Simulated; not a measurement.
# InF2CrCdHgO2, r2SCAN: a self-consistent calculation at fixed positions

Program: an electronic-structure code (development build), plane waves with its own PAW datasets. The cell is a stack of two films. It was generated, and needn't be a real material.

## Input

Lengths are in Å, energies in eV and positions fractional. Keys for the starting density, mixing and convergence are left out.

```yaml
crystal:
  lattice:
    - [3.131833, 0.026626, -0.07947]
    - [1.53331, -2.743775, -0.017446]
    - [-0.305159, -0.097562, 12.335234]
  atoms:
    - { symbol: In, position: [0.287084, 0.014671, 0.069981] }
    - { symbol: F, position: [0.356557, 0.95562, 0.381026] }
    - { symbol: Cr, position: [0.652333, 0.283684, 0.313641] }
    - { symbol: F, position: [0.053203, 0.656233, 0.23376] }
    - { symbol: Cd, position: [0.590885, 0.670411, 0.818678] }
    - { symbol: Hg, position: [0.066548, 0.152148, 0.563993] }
    - { symbol: O, position: [0.918599, 0.04369, 0.91486] }
    - { symbol: O, position: [0.219722, 0.313935, 0.725334] }
kpoints:
  mp_grid: { grid: [7, 6, 2], shift: [0.5, 0.5, 0.5] }
magnetization:
  spin_polarized: true
scf:
  occupations: { method: fermi_dirac }
hamiltonian:
  pseudopotentials: { kind: paw }
  xc: r2scan
basis:
  ecutwfc: 500
```

## Result

- Free energy: -33844.4170 eV per cell, -4230.5521 eV per atom (its zero depends on the PAW datasets)
- Energy extrapolated to zero smearing: -33844.3622 eV per cell
- Valence electrons: 93
- k-points at the start of the run: 42
- Spin: collinear
- Total spin moment of the cell: about 3.7 μB

Electrons near each atom are the smooth valence density's integral over a sphere (radii in Å: In 1.40, F 0.96, Cr 1.40, Cd 1.40, Hg 1.40, O 0.95). The spheres may overlap, only waves up to 11 Å⁻¹ are summed, and the values aren't ionic charges. The spin moments are the program's own, from other spheres that don't overlap.

| Atom | Electrons | Spin moment, μB |
|---|---|---|
| In 1 | 11.46 | 0.00 |
| F 2 | 6.84 | 0.04 |
| Cr 3 | 13.80 | 3.00 |
| F 4 | 6.83 | 0.04 |
| Cd 5 | 19.13 | -0.03 |
| Hg 6 | 18.59 | -0.02 |
| O 7 | 5.70 | -0.05 |
| O 8 | 5.68 | -0.13 |

Long-wave Fourier components of the smooth valence density, as its integral over the cell times exp(-iG·r), in electrons:

| h k l | d, Å | Re | Im |
|---|---|---|---|
| 0 0 1 | 12.322 | -3.84 | 4.82 |
| 0 0 2 | 6.161 | -9.57 | 9.70 |
| 0 0 3 | 4.107 | -4.16 | 6.40 |
| 0 0 4 | 3.081 | -3.41 | -33.8 |
| 0 1 0 | 2.756 | 10.2 | -6.97 |
| 1 0 0 | 2.744 | -0.72 | -5.10 |
| 1 0 -1 | 2.708 | -5.65 | 3.60 |
| 0 1 1 | 2.699 | -6.82 | 10.8 |
| 1 1 0 | 2.698 | 3.98 | -24.5 |
| 0 1 -1 | 2.681 | 3.08 | 19.0 |
| 1 1 -1 | 2.655 | -18.3 | 8.18 |
| 1 0 1 | 2.650 | -9.40 | 3.25 |
| 1 1 1 | 2.616 | 14.0 | -3.14 |
| 1 0 -2 | 2.556 | 29.1 | 8.16 |

This state isn't known to be the ground state.
